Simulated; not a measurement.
# BaB6, PBE: a self-consistent calculation at fixed positions

Program: an electronic-structure code (development build), plane waves with its own PAW datasets. The cell is strained, with displaced atoms. It was generated, and needn't be a real material.

## Input

Lengths are in Å, energies in eV and positions fractional. Keys for the starting density, mixing and convergence are left out.

```yaml
crystal:
  lattice:
    - [4.129691, 0.026903, -0.065255]
    - [0.026903, 4.171626, -0.030113]
    - [-0.065255, -0.030113, 4.05254]
  atoms:
    - { symbol: Ba, position: [0.007656, 0.985314, 0.977211] }
    - { symbol: B, position: [0.216524, 0.506877, 0.479165] }
    - { symbol: B, position: [0.510476, 0.19814, 0.504781] }
    - { symbol: B, position: [0.78128, 0.506225, 0.487377] }
    - { symbol: B, position: [0.508935, 0.777612, 0.514291] }
    - { symbol: B, position: [0.487486, 0.476551, 0.193433] }
    - { symbol: B, position: [0.507099, 0.493478, 0.793334] }
kpoints:
  mp_grid: { grid: [4, 4, 5], shift: [0.5, 0.5, 0.0] }
magnetization:
  spin_polarized: false
scf:
  occupations: { method: fermi_dirac, width: 0.064 }
  lower_state_search: "off"
hamiltonian:
  pseudopotentials: { kind: paw }
  xc: pbe
basis:
  ecutwfc: 420
```

## Result

- Free energy: -6887.0422 eV per cell, -983.8632 eV per atom (its zero depends on the PAW datasets)
- Energy extrapolated to zero smearing: -6887.0422 eV per cell
- Valence electrons: 28
- k-points at the start of the run: 40
- Spin: not polarised

Electrons near each atom are the smooth valence density's integral over a sphere (radii in Å: Ba 1.40, B 1.15). The spheres may overlap, only waves up to 11 Å⁻¹ are summed, and the values aren't ionic charges.

| Atom | Electrons |
|---|---|
| Ba 1 | 7.52 |
| B 2 | 3.71 |
| B 3 | 3.63 |
| B 4 | 3.79 |
| B 5 | 3.83 |
| B 6 | 3.80 |
| B 7 | 3.86 |

Long-wave Fourier components of the smooth valence density, as its integral over the cell times exp(-iG·r), in electrons:

| h k l | d, Å | Re | Im |
|---|---|---|---|
| 0 1 0 | 4.171 | -1.76 | 0.39 |
| 1 0 0 | 4.128 | -1.91 | -0.08 |
| 0 0 1 | 4.051 | -1.52 | 0.65 |
| 1 1 0 | 2.953 | 4.90 | 0.48 |
| 1 0 -1 | 2.938 | 4.86 | -0.56 |
| 0 1 -1 | 2.927 | 4.71 | -0.76 |
| 1 -1 0 | 2.916 | 4.76 | -0.59 |
| 0 1 1 | 2.885 | 4.10 | 0.75 |
| 1 0 1 | 2.846 | 4.14 | -0.21 |
| 1 1 -1 | 2.424 | 3.29 | -0.17 |
| 1 -1 -1 | 2.380 | 3.38 | -0.69 |
| 1 -1 1 | 2.353 | 3.35 | -0.04 |
| 1 1 1 | 2.350 | 3.60 | 0.51 |
| 0 2 0 | 2.086 | 2.54 | 0.16 |

This state isn't known to be the ground state.
